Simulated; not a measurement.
# PbNiY, r2SCAN with spin-orbit coupling: a self-consistent calculation at fixed positions

Program: an electronic-structure code (development build), plane waves with its own PAW datasets. The cell is a known structure type with other elements put in, then strained and with its atoms displaced. It was generated, and needn't be a real material.

## Input

Lengths are in Å, energies in eV and positions fractional. Keys for the starting density, mixing and convergence are left out.

```yaml
crystal:
  lattice:
    - [-0.004099, 3.29271, 3.285639]
    - [3.281733, -0.001233, 3.282773]
    - [3.277789, 3.2859, 0.00271]
  atoms:
    - { symbol: Pb, position: [0.966866, 0.037616, 0.941503] }
    - { symbol: Ni, position: [0.239806, 0.237597, 0.2279] }
    - { symbol: "Y", position: [0.573754, 0.43553, 0.52193] }
kpoints:
  mp_grid: { grid: [5, 5, 5], shift: [0.5, 0.5, 0.0] }
magnetization:
  noncollinear: true
  spin_orbit: true
scf:
  occupations: { method: fermi_dirac, width: 0.0422 }
hamiltonian:
  pseudopotentials: { kind: paw_fr }
  xc: r2scan
basis:
  ecutwfc: 500
```

## Result

- Free energy: -21586.6911 eV per cell, -7195.5637 eV per atom (its zero depends on the PAW datasets)
- Energy extrapolated to zero smearing: -21586.6813 eV per cell
- Valence electrons: 43
- k-points at the start of the run: 63
- Spin: spinor wavefunctions, with every site's spin moment under 0.01 μB

Electrons near each atom are the smooth valence density's integral over a sphere (radii in Å: Pb 1.40, Ni 1.38, Y 1.40). The spheres may overlap, only waves up to 11 Å⁻¹ are summed, and the values aren't ionic charges.

| Atom | Electrons |
|---|---|
| Pb 1 | 12.29 |
| Ni 2 | 17.68 |
| Y 3 | 9.00 |

Long-wave Fourier components of the smooth valence density, as its integral over the cell times exp(-iG·r), in electrons:

| h k l | d, Å | Re | Im |
|---|---|---|---|
| 1 0 0 | 3.798 | 4.23 | -10.2 |
| 0 1 0 | 3.794 | 4.13 | -19.8 |
| 1 1 1 | 3.792 | -1.92 | 18.9 |
| 0 0 1 | 3.788 | 4.25 | -10.7 |
| 1 0 1 | 3.290 | -2.37 | -1.65 |
| 1 1 0 | 3.283 | -0.12 | -2.59 |
| 0 1 1 | 3.282 | -0.20 | -0.46 |
| 1 -1 0 | 2.326 | 19.0 | -0.64 |
| 2 1 1 | 2.326 | 18.6 | 4.53 |
| 0 1 -1 | 2.322 | 19.3 | -1.87 |
| 1 0 -1 | 2.321 | 20.4 | -2.87 |
| 1 2 1 | 2.321 | 20.1 | 5.47 |
| 1 1 2 | 2.321 | 18.3 | 7.06 |
| 2 0 1 | 1.985 | -1.27 | 15.4 |

This state isn't known to be the ground state.
